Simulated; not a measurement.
# Si4Cu3PbTb3, PBE: a self-consistent calculation at fixed positions

Program: an electronic-structure code (development build), plane waves with its own PAW datasets. The cell is a crystal's, with a point defect. It was generated, and needn't be a real material.

## Input

Lengths are in Å, energies in eV and positions fractional. Keys for the starting density, mixing and convergence are left out.

```yaml
crystal:
  lattice:
    - [-0.010033, 0.007391, 4.274849]
    - [-0.058237, -6.987596, -0.011701]
    - [7.081771, 3.551161, -2.148227]
  atoms:
    - { symbol: Si, position: [0.131881, 0.678466, 0.395155] }
    - { symbol: Si, position: [0.780091, 0.255885, 0.525147] }
    - { symbol: Cu, position: [0.306406, 0.171742, 0.702012] }
    - { symbol: Cu, position: [0.648836, 0.836866, 0.369491] }
    - { symbol: Pb, position: [0.378982, 0.522524, 0.65293] }
    - { symbol: Cu, position: [0.678904, 0.469415, 0.362789] }
    - { symbol: Si, position: [0.440115, 0.848344, 0.986891] }
    - { symbol: Si, position: [0.49862, 0.145207, 0.013954] }
    - { symbol: Tb, position: [0.08761, 0.08433, 0.24854] }
    - { symbol: Tb, position: [0.8777, 0.865672, 0.748259] }
    - { symbol: Tb, position: [0.032197, 0.548796, 0.028742] }
kpoints:
  mp_grid: { grid: [5, 3, 3], shift: [0.0, 0.5, 0.5] }
magnetization:
  spin_polarized: false
scf:
  occupations: { method: fermi_dirac }
  lower_state_search: "off"
hamiltonian:
  pseudopotentials: { kind: paw }
  xc: pbe
basis:
  ecutwfc: 420
```

## Result

- Free energy: -64142.5013 eV per cell, -5831.1365 eV per atom (its zero depends on the PAW datasets)
- Energy extrapolated to zero smearing: -64141.2893 eV per cell
- Valence electrons: 144
- k-points at the start of the run: 23
- Spin: not polarised

Electrons near each atom are the smooth valence density's integral over a sphere (radii in Å: Si 1.40, Cu 1.40, Pb 1.40, Tb 1.40). The spheres may overlap, only waves up to 11 Å⁻¹ are summed, and the values aren't ionic charges.

| Atom | Electrons |
|---|---|
| Si 1 | 3.49 |
| Si 2 | 3.43 |
| Cu 3 | 18.42 |
| Cu 4 | 18.60 |
| Pb 5 | 12.36 |
| Cu 6 | 18.75 |
| Si 7 | 3.88 |
| Si 8 | 3.68 |
| Tb 9 | 17.01 |
| Tb 10 | 17.01 |
| Tb 11 | 16.91 |

Long-wave Fourier components of the smooth valence density, as its integral over the cell times exp(-iG·r), in electrons:

| h k l | d, Å | Re | Im |
|---|---|---|---|
| 0 0 1 | 7.047 | -18.8 | -4.17 |
| 0 1 -1 | 6.303 | -5.33 | -4.05 |
| 0 1 0 | 6.218 | 0.28 | 6.62 |
| 1 0 -1 | 4.096 | 3.16 | -10.8 |
| 1 0 0 | 4.085 | 4.58 | 5.13 |
| 0 1 -2 | 3.930 | -13.9 | 9.36 |
| 0 1 1 | 3.868 | 2.53 | 6.23 |
| 1 -1 0 | 3.652 | 33.3 | -8.81 |
| 1 1 -1 | 3.641 | 25.4 | 21.2 |
| 0 0 2 | 3.523 | -28.1 | 9.84 |
| 0 2 -1 | 3.493 | 3.03 | 1.85 |
| 1 1 -2 | 3.252 | -23.3 | 5.89 |
| 1 -1 1 | 3.249 | -19.2 | 7.61 |
| 1 -1 -1 | 3.236 | -28.7 | -11.2 |

This state isn't known to be the ground state.
